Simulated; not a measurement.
# BFH2, a composed functional: a self-consistent calculation at fixed positions

Program: an electronic-structure code (development build), plane waves with its own PAW datasets. The system is an isolated atom, molecule or cluster in a periodic box.

## Input

Lengths are in Å, energies in eV and positions fractional. Keys for the starting density, mixing and convergence are left out.

```yaml
crystal:
  lattice:
    - [11.284423, 0.0, 0.0]
    - [0.0, 11.58558, 0.0]
    - [0.0, 0.0, 10.251808]
  atoms:
    - { symbol: B, position: [0.4937736, 0.467908856, 0.494929353] }
    - { symbol: F, position: [0.458853271, 0.592325355, 0.460713588] }
    - { symbol: H, position: [0.418554603, 0.407674645, 0.539286412] }
    - { symbol: H, position: [0.581445397, 0.436834652, 0.476569301] }
kpoints:
  mp_grid: { grid: [1, 1, 1], shift: [0, 0, 0] }
magnetization:
  spin_polarized: false
scf:
  occupations: { method: fermi_dirac, width: 0.0798 }
hamiltonian:
  pseudopotentials: { kind: paw }
  xc: { preset: r2scan0, exx: 0.083 }
basis:
  ecutwfc: 500
```

## Result

- Free energy: -997.5190 eV per cell, -249.3798 eV per atom (its zero depends on the PAW datasets)
- Valence electrons: 12
- k-points at the start of the run: 1
- Spin: not polarised

Electrons near each atom are the smooth valence density's integral over a sphere (radii in Å: B 1.15, F 0.96, H 0.66). The spheres may overlap, only waves up to 11 Å⁻¹ are summed, and the values aren't ionic charges.

| Atom | Electrons |
|---|---|
| B 1 | 3.35 |
| F 2 | 6.72 |
| H 3 | 0.81 |
| H 4 | 0.91 |

Long-wave Fourier components of the smooth valence density, as its integral over the cell times exp(-iG·r), in electrons:

| h k l | d, Å | Re | Im |
|---|---|---|---|
| 0 1 0 | 11.586 | -10.2 | 2.46 |
| 1 0 0 | 11.284 | -11.1 | -1.93 |
| 0 0 1 | 10.252 | -11.3 | -1.71 |
| 1 1 0 | 8.084 | 10.3 | -0.86 |
| 1 -1 0 | 8.084 | 8.55 | 3.96 |
| 0 1 1 | 7.678 | 10.6 | -0.89 |
| 0 1 -1 | 7.678 | 8.60 | -3.74 |
| 1 0 1 | 7.588 | 10.3 | 3.44 |
| 1 0 -1 | 7.588 | 10.7 | 0.18 |
| 1 1 1 | 6.348 | -10.5 | -0.85 |
| 1 1 -1 | 6.348 | -8.99 | 2.50 |
| 1 -1 1 | 6.348 | -6.94 | -4.76 |
| 1 -1 -1 | 6.348 | -9.21 | -2.70 |
| 0 2 0 | 5.793 | 5.62 | -3.78 |

This state isn't known to be the ground state.
